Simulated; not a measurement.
# Mn3ZnN, PBE: a self-consistent calculation at fixed positions

Program: an electronic-structure code (development build), plane waves with its own PAW datasets. The cell matches entry 1009051 of the Crystallography Open Database, at 1.028 times its volume per atom.

## Input

Lengths are in Å, energies in eV and positions fractional. Keys for the starting density, mixing and convergence are left out.

```yaml
crystal:
  lattice:
    - [3.938756, 0.0, 0.0]
    - [0.0, 3.938756, 0.0]
    - [0.0, 0.0, 3.938756]
  atoms:
    - { symbol: Mn, position: [0.0, 0.5, 0.5] }
    - { symbol: Mn, position: [0.5, 0.0, 0.5] }
    - { symbol: Mn, position: [0.5, 0.5, 0.0] }
    - { symbol: Zn, position: [0.0, 0.0, 0.0] }
    - { symbol: "N", position: [0.5, 0.5, 0.5] }
kpoints:
  mp_grid: { grid: [5, 5, 5], shift: [0.0, 0.0, 0.0] }
magnetization:
  spin_polarized: false
scf:
  occupations: { method: fermi_dirac }
  lower_state_search: "off"
hamiltonian:
  pseudopotentials: { kind: paw }
  xc: pbe
basis:
  ecutwfc: 420
```

## Result

- Free energy: -15399.4978 eV per cell, -3079.8996 eV per atom (its zero depends on the PAW datasets)
- Energy extrapolated to zero smearing: -15399.3381 eV per cell
- Valence electrons: 62
- k-points at the start of the run: 10
- Spin: not polarised

Electrons near each atom are the smooth valence density's integral over a sphere (radii in Å: Mn 1.40, Zn 1.40, N 1.02). The spheres may overlap, only waves up to 11 Å⁻¹ are summed, and the values aren't ionic charges.

| Atom | Electrons |
|---|---|
| Mn 1 | 14.81 |
| Mn 2 | 14.81 |
| Mn 3 | 14.81 |
| Zn 4 | 11.31 |
| N 5 | 5.10 |

Long-wave Fourier components of the smooth valence density, as its integral over the cell times exp(-iG·r), in electrons:

| h k l | d, Å | Re | Im |
|---|---|---|---|
| 0 0 1 | 3.939 | -6.22 | 0.00 |
| 0 1 0 | 3.939 | -6.22 | 0.00 |
| 1 0 0 | 3.939 | -6.22 | 0.00 |
| 0 1 1 | 2.785 | 1.25 | 0.00 |
| 0 1 -1 | 2.785 | 1.25 | 0.00 |
| 1 0 1 | 2.785 | 1.25 | 0.00 |
| 1 0 -1 | 2.785 | 1.25 | 0.00 |
| 1 1 0 | 2.785 | 1.25 | 0.00 |
| 1 -1 0 | 2.785 | 1.25 | 0.00 |
| 1 1 1 | 2.274 | 29.8 | 0.00 |
| 1 1 -1 | 2.274 | 29.8 | 0.00 |
| 1 -1 1 | 2.274 | 29.8 | 0.00 |
| 1 -1 -1 | 2.274 | 29.8 | 0.00 |
| 0 0 2 | 1.969 | 30.3 | 0.00 |

This state isn't known to be the ground state.
